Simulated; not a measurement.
# Ag4S4C4N4, LDA: a self-consistent calculation at fixed positions

Program: an electronic-structure code (development build), plane waves with its own PAW datasets. The cell is strained, with displaced atoms. It was generated, and needn't be a real material.

## Input

Lengths are in Å, energies in eV and positions fractional. Keys for the starting density, mixing and convergence are left out.

```yaml
crystal:
  lattice:
    - [4.21588, 3.688968, 0.203017]
    - [4.367556, -3.855701, 0.05636]
    - [0.282427, -0.160346, -8.157465]
  atoms:
    - { symbol: Ag, position: [0.447369, 0.761459, 0.912924] }
    - { symbol: Ag, position: [0.231389, 0.540652, 0.596132] }
    - { symbol: Ag, position: [0.5316, 0.233678, 0.085768] }
    - { symbol: Ag, position: [0.733742, 0.449542, 0.412365] }
    - { symbol: S, position: [0.695236, 0.767133, 0.193583] }
    - { symbol: S, position: [0.221839, 0.293064, 0.29559] }
    - { symbol: S, position: [0.285723, 0.19734, 0.820759] }
    - { symbol: S, position: [0.778928, 0.710301, 0.68753] }
    - { symbol: C, position: [0.953615, 0.745075, 0.112731] }
    - { symbol: C, position: [0.246606, 0.038613, 0.408502] }
    - { symbol: C, position: [0.041417, 0.22927, 0.895445] }
    - { symbol: C, position: [0.739999, 0.966295, 0.612069] }
    - { symbol: "N", position: [0.139438, 0.734006, 0.039441] }
    - { symbol: "N", position: [0.286478, 0.858782, 0.46369] }
    - { symbol: "N", position: [0.859123, 0.268548, 0.958111] }
    - { symbol: "N", position: [0.739637, 0.146505, 0.545178] }
kpoints:
  mp_grid: { grid: [3, 3, 3], shift: [0.5, 0.5, 0.0] }
magnetization:
  spin_polarized: false
scf:
  occupations: { method: fermi_dirac, width: 0.1232 }
  lower_state_search: "off"
hamiltonian:
  pseudopotentials: { kind: paw }
  xc: lda
basis:
  ecutwfc: 420
```

## Result

- Free energy: -35771.3708 eV per cell, -2235.7107 eV per atom (its zero depends on the PAW datasets)
- Energy extrapolated to zero smearing: -35771.3706 eV per cell
- Valence electrons: 136
- k-points at the start of the run: 14
- Spin: not polarised

Electrons near each atom are the smooth valence density's integral over a sphere (radii in Å: Ag 1.40, S 1.32, C 1.06, N 1.02). The spheres may overlap, only waves up to 11 Å⁻¹ are summed, and the values aren't ionic charges.

| Atom | Electrons |
|---|---|
| Ag 1 | 18.09 |
| Ag 2 | 17.96 |
| Ag 3 | 18.07 |
| Ag 4 | 18.09 |
| S 5 | 5.76 |
| S 6 | 5.53 |
| S 7 | 5.98 |
| S 8 | 5.75 |
| C 9 | 4.77 |
| C 10 | 4.93 |
| C 11 | 5.17 |
| C 12 | 4.95 |
| N 13 | 5.24 |
| N 14 | 5.42 |
| N 15 | 5.35 |
| N 16 | 5.34 |

Long-wave Fourier components of the smooth valence density, as its integral over the cell times exp(-iG·r), in electrons:

| h k l | d, Å | Re | Im |
|---|---|---|---|
| 0 0 1 | 8.157 | 1.10 | 1.09 |
| 0 1 0 | 5.775 | -18.2 | -0.90 |
| 1 0 0 | 5.557 | -22.1 | -2.01 |
| 0 1 1 | 4.787 | 4.24 | 0.87 |
| 1 0 -1 | 4.652 | -31.1 | -5.19 |
| 0 1 -1 | 4.643 | 33.0 | -0.31 |
| 1 0 1 | 4.536 | -1.67 | -0.25 |
| 1 1 0 | 4.291 | 6.79 | -0.38 |
| 0 0 2 | 4.079 | 31.9 | -1.19 |
| 1 1 1 | 3.803 | -2.54 | -0.08 |
| 1 1 -1 | 3.793 | -2.35 | 0.02 |
| 1 -1 0 | 3.768 | -16.2 | -1.10 |
| 1 -1 -1 | 3.474 | 29.9 | 2.42 |
| 0 1 2 | 3.384 | -6.89 | -0.20 |

This state isn't known to be the ground state.
